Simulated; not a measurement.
# Si6C6, a composed functional: a self-consistent calculation at fixed positions

Program: an electronic-structure code (development build), plane waves with its own PAW datasets. The cell is strained, with displaced atoms. It was generated, and needn't be a real material.

## Input

Lengths are in Å, energies in eV and positions fractional. Keys for the starting density, mixing and convergence are left out.

```yaml
crystal:
  lattice:
    - [3.153209, -0.087836, 0.03354]
    - [1.652731, -2.820561, 0.044227]
    - [-0.164789, 0.155652, -14.736462]
  atoms:
    - { symbol: Si, position: [0.841018, 0.357886, 0.141961] }
    - { symbol: Si, position: [0.160924, 0.680366, 0.643065] }
    - { symbol: Si, position: [0.461462, 0.018206, 0.482284] }
    - { symbol: Si, position: [0.55733, 0.950719, 0.971686] }
    - { symbol: Si, position: [0.162938, 0.668203, 0.314519] }
    - { symbol: Si, position: [0.835128, 0.321966, 0.8044] }
    - { symbol: C, position: [0.553478, 0.976877, 0.345665] }
    - { symbol: C, position: [0.471059, 0.048644, 0.856052] }
    - { symbol: C, position: [0.835307, 0.300113, 0.021927] }
    - { symbol: C, position: [0.100876, 0.717726, 0.514669] }
    - { symbol: C, position: [0.147115, 0.640586, 0.180758] }
    - { symbol: C, position: [0.845639, 0.342642, 0.682217] }
kpoints:
  mp_grid: { grid: [7, 6, 2], shift: [0.5, 0.0, 0.5] }
magnetization:
  spin_polarized: false
scf:
  occupations: { method: fermi_dirac }
  lower_state_search: "off"
hamiltonian:
  pseudopotentials: { kind: paw }
  xc: { exchange: { rpw86: 0.44, b88: 0.56 }, correlation: lda }
basis:
  ecutwfc: 420
```

## Result

- Free energy: -5487.9929 eV per cell, -457.3327 eV per atom (its zero depends on the PAW datasets)
- Energy extrapolated to zero smearing: -5487.9850 eV per cell
- Valence electrons: 48
- k-points at the start of the run: 42
- Spin: not polarised

Electrons near each atom are the smooth valence density's integral over a sphere (radii in Å: Si 1.40, C 1.06). The spheres may overlap, only waves up to 11 Å⁻¹ are summed, and the values aren't ionic charges.

| Atom | Electrons |
|---|---|
| Si 1 | 4.63 |
| Si 2 | 4.37 |
| Si 3 | 4.35 |
| Si 4 | 4.44 |
| Si 5 | 4.47 |
| Si 6 | 4.33 |
| C 7 | 4.25 |
| C 8 | 4.27 |
| C 9 | 4.23 |
| C 10 | 4.30 |
| C 11 | 4.22 |
| C 12 | 4.30 |

Long-wave Fourier components of the smooth valence density, as its integral over the cell times exp(-iG·r), in electrons:

| h k l | d, Å | Re | Im |
|---|---|---|---|
| 0 0 1 | 14.732 | 0.03 | -0.01 |
| 0 0 2 | 7.366 | 0.20 | -0.34 |
| 0 0 3 | 4.911 | 0.05 | 0.08 |
| 0 0 4 | 3.683 | -0.44 | -0.21 |
| 0 0 5 | 2.946 | -1.24 | 0.15 |
| 1 1 0 | 2.805 | -0.79 | 1.16 |
| 0 1 0 | 2.773 | 0.56 | -0.24 |
| 1 1 -1 | 2.770 | -3.87 | -3.92 |
| 1 1 1 | 2.741 | 4.18 | -3.00 |
| 0 1 -1 | 2.735 | -4.40 | -4.94 |
| 0 1 1 | 2.716 | 3.56 | -4.33 |
| 1 0 0 | 2.676 | 1.39 | 1.11 |
| 1 1 -2 | 2.647 | 1.53 | 6.63 |
| 1 0 -1 | 2.637 | 1.48 | 2.69 |

This state isn't known to be the ground state.
